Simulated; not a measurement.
# O2Cu2Cs2, PBE0: a self-consistent calculation at fixed positions

Program: an electronic-structure code (development build), plane waves with its own PAW datasets. The cell matches entry 1536958 of the Crystallography Open Database, at 1.028 times its volume per atom.

## Input

Lengths are in Å, energies in eV and positions fractional. Keys for the starting density, mixing and convergence are left out.

```yaml
crystal:
  lattice:
    - [2.97659086, 5.16601751, 0.0]
    - [2.97659086, -5.16601751, 0.0]
    - [0.0, 0.0, -5.1327144]
  atoms:
    - { symbol: O, position: [0.8739, 0.1261, 0.75] }
    - { symbol: O, position: [0.1261, 0.8739, 0.25] }
    - { symbol: Cu, position: [0.0, 0.0, 0.0], spin: 1.0 }
    - { symbol: Cu, position: [0.0, 0.0, 0.5], spin: 1.0 }
    - { symbol: Cs, position: [0.3285, 0.6715, 0.75] }
    - { symbol: Cs, position: [0.6715, 0.3285, 0.25] }
kpoints:
  mp_grid: { grid: [2, 2, 2], shift: [0, 0, 0] }
magnetization:
  spin_polarized: true
scf:
  occupations: { method: fermi_dirac }
hamiltonian:
  pseudopotentials: { kind: paw }
  xc: pbe0
basis:
  ecutwfc: 420
```

## Result

The hybrid ran on the mesh above. Its free energy and density were then corrected to a 4×4×4 mesh, by adding the change that a PBE run showed between the two meshes.

- Free energy: -25733.4016 eV per cell, -4288.9003 eV per atom (its zero depends on the PAW datasets)
- Valence electrons: 68
- k-points at the start of the run: 6
- Spin: collinear, with every site's spin moment under 0.01 μB

Electrons near each atom are the smooth valence density's integral over a sphere (radii in Å: O 0.95, Cu 1.40, Cs 1.40). The spheres may overlap, only waves up to 11 Å⁻¹ are summed, and the values aren't ionic charges.

| Atom | Electrons |
|---|---|
| O 1 | 5.67 |
| O 2 | 5.67 |
| Cu 3 | 19.22 |
| Cu 4 | 19.22 |
| Cs 5 | 6.72 |
| Cs 6 | 6.72 |

Long-wave Fourier components of the smooth valence density, as its integral over the cell times exp(-iG·r), in electrons:

| h k l | d, Å | Re | Im |
|---|---|---|---|
| 1 -1 0 | 5.166 | 27.5 | 0.00 |
| 0 1 0 | 5.158 | 36.8 | 0.00 |
| 1 0 0 | 5.158 | 36.8 | 0.00 |
| 1 -1 1 | 3.641 | -17.2 | 0.00 |
| 1 -1 -1 | 3.641 | 17.2 | 0.00 |
| 0 1 1 | 3.638 | -0.10 | 0.00 |
| 0 1 -1 | 3.638 | 0.10 | 0.00 |
| 1 0 1 | 3.638 | 0.10 | 0.00 |
| 1 0 -1 | 3.638 | -0.10 | 0.00 |
| 1 -2 0 | 2.981 | 28.3 | 0.00 |
| 2 -1 0 | 2.981 | 28.3 | 0.00 |
| 1 1 0 | 2.977 | 43.8 | 0.00 |
| 2 -2 0 | 2.583 | 17.4 | 0.00 |
| 0 2 0 | 2.579 | 24.5 | 0.00 |

This state isn't known to be the ground state.
